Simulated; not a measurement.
# W2BiCuO8, a composed functional: a self-consistent calculation at fixed positions

Program: an electronic-structure code (development build), plane waves with its own PAW datasets. The cell is a slab in vacuum. It was generated, and needn't be a real material.

## Input

Lengths are in Å, energies in eV and positions fractional. Keys for the starting density, mixing and convergence are left out.

```yaml
crystal:
  lattice:
    - [5.091531, 0.0, 0.0]
    - [-0.162774, 6.088807, 0.0]
    - [0.0, 0.0, 20.96358622]
  atoms:
    - { symbol: W, position: [0.090455, 0.815776, 0.53345199], spin: 1.0 }
    - { symbol: W, position: [0.593407, 0.155938, 0.52632245], spin: 1.0 }
    - { symbol: Bi, position: [0.581607, 0.65978, 0.40551933], spin: 0.0 }
    - { symbol: Cu, position: [0.089718, 0.162016, 0.40546498], spin: 1.0 }
    - { symbol: O, position: [0.78361, 0.858899, 0.57960663], spin: 0.0 }
    - { symbol: O, position: [0.189099, 0.63026, 0.59453502], spin: 0.0 }
    - { symbol: O, position: [0.922306, 0.647338, 0.47440771], spin: 0.0 }
    - { symbol: O, position: [0.897231, 0.054203, 0.47950986], spin: 0.0 }
    - { symbol: O, position: [0.45912, 0.357417, 0.47480361], spin: 0.0 }
    - { symbol: O, position: [0.698015, 0.345763, 0.58646764], spin: 0.0 }
    - { symbol: O, position: [0.392206, 0.888411, 0.48363442], spin: 0.0 }
    - { symbol: O, position: [0.282935, 0.076851, 0.57994574], spin: 0.0 }
kpoints:
  mp_grid: { grid: [4, 3, 1], shift: [0.0, 0.0, 0.0] }
magnetization:
  spin_polarized: true
scf:
  occupations: { method: fermi_dirac }
hamiltonian:
  pseudopotentials: { kind: paw }
  xc: { exchange: pbe, correlation: none }
efield:
  axis: 3
  dipole_correction: true
basis:
  ecutwfc: 420
```

## Result

- Free energy: -43844.8431 eV per cell, -3653.7369 eV per atom (its zero depends on the PAW datasets)
- Energy extrapolated to zero smearing: -43844.7654 eV per cell
- Valence electrons: 110
- k-points at the start of the run: 7
- Spin: collinear
- Total spin moment of the cell: about -0.1 μB

Electrons near each atom are the smooth valence density's integral over a sphere (radii in Å: W 1.40, Bi 1.40, Cu 1.40, O 0.95). The spheres may overlap, only waves up to 11 Å⁻¹ are summed, and the values aren't ionic charges. The spin moments are the program's own, from other spheres that don't overlap.

| Atom | Electrons | Spin moment, μB |
|---|---|---|
| W 1 | 13.73 | 0.03 |
| W 2 | 13.41 | 0.01 |
| Bi 3 | 12.50 | 0.02 |
| Cu 4 | 18.15 | 0.01 |
| O 5 | 5.60 | -0.23 |
| O 6 | 5.55 | -0.21 |
| O 7 | 5.74 | 0.01 |
| O 8 | 5.78 | -0.01 |
| O 9 | 5.73 | 0.00 |
| O 10 | 5.58 | -0.03 |
| O 11 | 5.79 | -0.01 |
| O 12 | 5.60 | -0.04 |

Long-wave Fourier components of the smooth valence density, as the integral over the cell of the density times exp(-iG·r), in electrons:

| h k l | d, Å | Re | Im |
|---|---|---|---|
| 0 0 1 | 20.964 | -99.0 | -4.55 |
| 0 0 2 | 10.482 | 70.1 | 6.16 |
| 0 0 3 | 6.988 | -33.8 | -3.80 |
| 0 1 0 | 6.089 | 17.7 | -0.69 |
| 0 1 1 | 5.847 | -20.8 | 0.93 |
| 0 1 -1 | 5.847 | -13.2 | -0.36 |
| 0 1 2 | 5.265 | 21.4 | -0.86 |
| 0 1 -2 | 5.265 | 8.47 | 2.56 |
| 0 0 4 | 5.241 | 1.86 | -1.27 |
| 1 0 0 | 5.090 | 4.67 | -2.20 |
| 1 0 1 | 4.946 | -5.04 | -0.56 |
| 1 0 -1 | 4.946 | -2.42 | 3.51 |
| 0 1 3 | 4.591 | -18.7 | 0.93 |
| 0 1 -3 | 4.591 | -4.68 | -5.90 |

This state isn't known to be the ground state.
